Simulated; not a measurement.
# Te6Cr2Ge2, r2SCAN with spin-orbit coupling: a self-consistent calculation at fixed positions

Program: an electronic-structure code (development build), plane waves with its own PAW datasets. The cell is strained, with displaced atoms. It was generated, and needn't be a real material.

## Input

Lengths are in Å, energies in eV and positions fractional. Keys for the starting density, mixing and convergence are left out.

```yaml
crystal:
  lattice:
    - [6.843837, -0.019816, 0.001701]
    - [-3.43908, 6.024563, 0.009908]
    - [-3.425937, 2.027226, 6.952846]
  atoms:
    - { symbol: Te, position: [0.875746, 0.695755, 0.726874] }
    - { symbol: Te, position: [0.297646, 0.471593, 0.734131] }
    - { symbol: Te, position: [0.550353, 0.05366, 0.746755] }
    - { symbol: Te, position: [0.081532, 0.284714, 0.267785] }
    - { symbol: Te, position: [0.700655, 0.560172, 0.231043] }
    - { symbol: Te, position: [0.466216, 0.904177, 0.245846] }
    - { symbol: Cr, position: [0.36855, 0.69866, 0.012651] }
    - { symbol: Cr, position: [0.681803, 0.35499, 0.994487] }
    - { symbol: Ge, position: [0.044014, 0.976425, 0.142108] }
    - { symbol: Ge, position: [0.929361, 0.071104, 0.839154] }
kpoints:
  mp_grid: { grid: [3, 3, 3], shift: [0.0, 0.0, 0.5] }
magnetization:
  noncollinear: true
  spin_orbit: true
scf:
  occupations: { method: fermi_dirac, width: 0.013 }
hamiltonian:
  pseudopotentials: { kind: paw_fr }
  xc: r2scan
basis:
  ecutwfc: 500
```

## Result

- Free energy: -57260.4300 eV per cell, -5726.0430 eV per atom (its zero depends on the PAW datasets)
- Energy extrapolated to zero smearing: -57260.4250 eV per cell
- Valence electrons: 152
- k-points at the start of the run: 14
- Spin: spinor wavefunctions, with every site's spin moment under 0.01 μB

Electrons near each atom are the smooth valence density's integral over a sphere (radii in Å: Te 1.40, Cr 1.40, Ge 1.40). The spheres may overlap, only waves up to 11 Å⁻¹ are summed, and the values aren't ionic charges.

| Atom | Electrons |
|---|---|
| Te 1 | 14.03 |
| Te 2 | 14.04 |
| Te 3 | 14.24 |
| Te 4 | 14.09 |
| Te 5 | 14.15 |
| Te 6 | 14.10 |
| Cr 7 | 13.24 |
| Cr 8 | 13.06 |
| Ge 9 | 13.17 |
| Ge 10 | 13.35 |

Long-wave Fourier components of the smooth valence density, as the integral over the cell of the density times exp(-iG·r), in electrons:

| h k l | d, Å | Re | Im |
|---|---|---|---|
| 0 0 1 | 6.950 | 37.1 | 0.27 |
| 0 1 0 | 5.773 | 2.48 | 3.78 |
| 1 -1 -1 | 5.735 | 1.46 | 3.24 |
| 1 0 0 | 5.710 | -3.19 | 8.25 |
| 0 1 1 | 5.218 | 3.93 | 0.26 |
| 1 -1 0 | 5.173 | 5.74 | 11.1 |
| 1 0 -1 | 5.152 | 2.69 | 5.70 |
| 0 1 -1 | 3.932 | 1.55 | 1.49 |
| 1 -1 -2 | 3.927 | 1.71 | -3.69 |
| 1 0 1 | 3.920 | -7.48 | 3.46 |
| 0 0 2 | 3.475 | -48.2 | -7.94 |
| 1 -2 -1 | 3.468 | 14.3 | 13.8 |
| 1 1 0 | 3.451 | 8.40 | -12.5 |
| 0 1 2 | 3.433 | 4.42 | 1.78 |

A later search on this cell and these settings reached a state 442 meV per atom lower, so the state above isn't the ground state.
